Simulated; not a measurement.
# Rb2Cl6Fe, a composed functional: a self-consistent calculation at fixed positions

Program: an electronic-structure code (development build), plane waves with its own PAW datasets. The cell is a known structure type with other elements put in, then strained and with its atoms displaced. It was generated, and needn't be a real material.

## Input

Lengths are in Å, energies in eV and positions fractional. Keys for the starting density, mixing and convergence are left out.

```yaml
crystal:
  lattice:
    - [-0.132719, 4.888317, 4.877887]
    - [4.936258, -0.141221, 4.886389]
    - [4.849359, 4.80992, -0.054322]
  atoms:
    - { symbol: Rb, position: [0.238525, 0.239165, 0.257693] }
    - { symbol: Rb, position: [0.751614, 0.754744, 0.736496] }
    - { symbol: Cl, position: [0.767886, 0.236515, 0.223509] }
    - { symbol: Cl, position: [0.2302, 0.767131, 0.235953] }
    - { symbol: Cl, position: [0.22662, 0.763639, 0.75825] }
    - { symbol: Cl, position: [0.78119, 0.229743, 0.766434] }
    - { symbol: Cl, position: [0.225474, 0.228493, 0.768648] }
    - { symbol: Cl, position: [0.769901, 0.757137, 0.237271] }
    - { symbol: Fe, position: [0.006379, 0.005665, 0.991443] }
kpoints:
  mp_grid: { grid: [3, 3, 3], shift: [0.5, 0.5, 0.5] }
magnetization:
  spin_polarized: false
scf:
  occupations: { method: methfessel_paxton, width: 0.0487 }
  lower_state_search: "off"
hamiltonian:
  pseudopotentials: { kind: paw }
  xc: { exchange: r2scan, correlation: pbe }
basis:
  ecutwfc: 500
```

## Result

- Free energy: -17554.4981 eV per cell, -1950.4998 eV per atom (its zero depends on the PAW datasets)
- Energy extrapolated to zero smearing: -17554.4972 eV per cell
- Valence electrons: 76
- k-points at the start of the run: 14
- Spin: not polarised

Electrons near each atom are the smooth valence density's integral over a sphere (radii in Å: Rb 1.40, Cl 1.28, Fe 1.40). The spheres may overlap, only waves up to 11 Å⁻¹ are summed, and the values aren't ionic charges.

| Atom | Electrons |
|---|---|
| Rb 1 | 7.46 |
| Rb 2 | 7.47 |
| Cl 3 | 6.22 |
| Cl 4 | 6.21 |
| Cl 5 | 6.21 |
| Cl 6 | 6.25 |
| Cl 7 | 6.26 |
| Cl 8 | 6.20 |
| Fe 9 | 15.84 |

Long-wave Fourier components of the smooth valence density, as its integral over the cell times exp(-iG·r), in electrons:

| h k l | d, Å | Re | Im |
|---|---|---|---|
| 0 1 0 | 5.782 | 18.3 | -0.35 |
| 1 0 0 | 5.768 | 19.8 | -0.54 |
| 0 0 1 | 5.648 | 16.7 | 0.73 |
| 1 1 1 | 5.565 | 17.6 | -0.22 |
| 0 1 1 | 4.955 | 11.9 | -0.53 |
| 1 0 1 | 4.916 | 12.1 | 0.78 |
| 1 1 0 | 4.909 | 12.0 | -2.42 |
| 1 -1 0 | 3.570 | 14.1 | 0.04 |
| 1 0 -1 | 3.504 | 13.9 | -1.21 |
| 0 1 -1 | 3.497 | 13.7 | -2.25 |
| 1 2 1 | 3.471 | 13.7 | -1.37 |
| 2 1 1 | 3.451 | 14.0 | 1.07 |
| 1 1 2 | 3.415 | 13.7 | 0.66 |
| 1 -1 -1 | 3.025 | 10.8 | -0.63 |

This state isn't known to be the ground state.
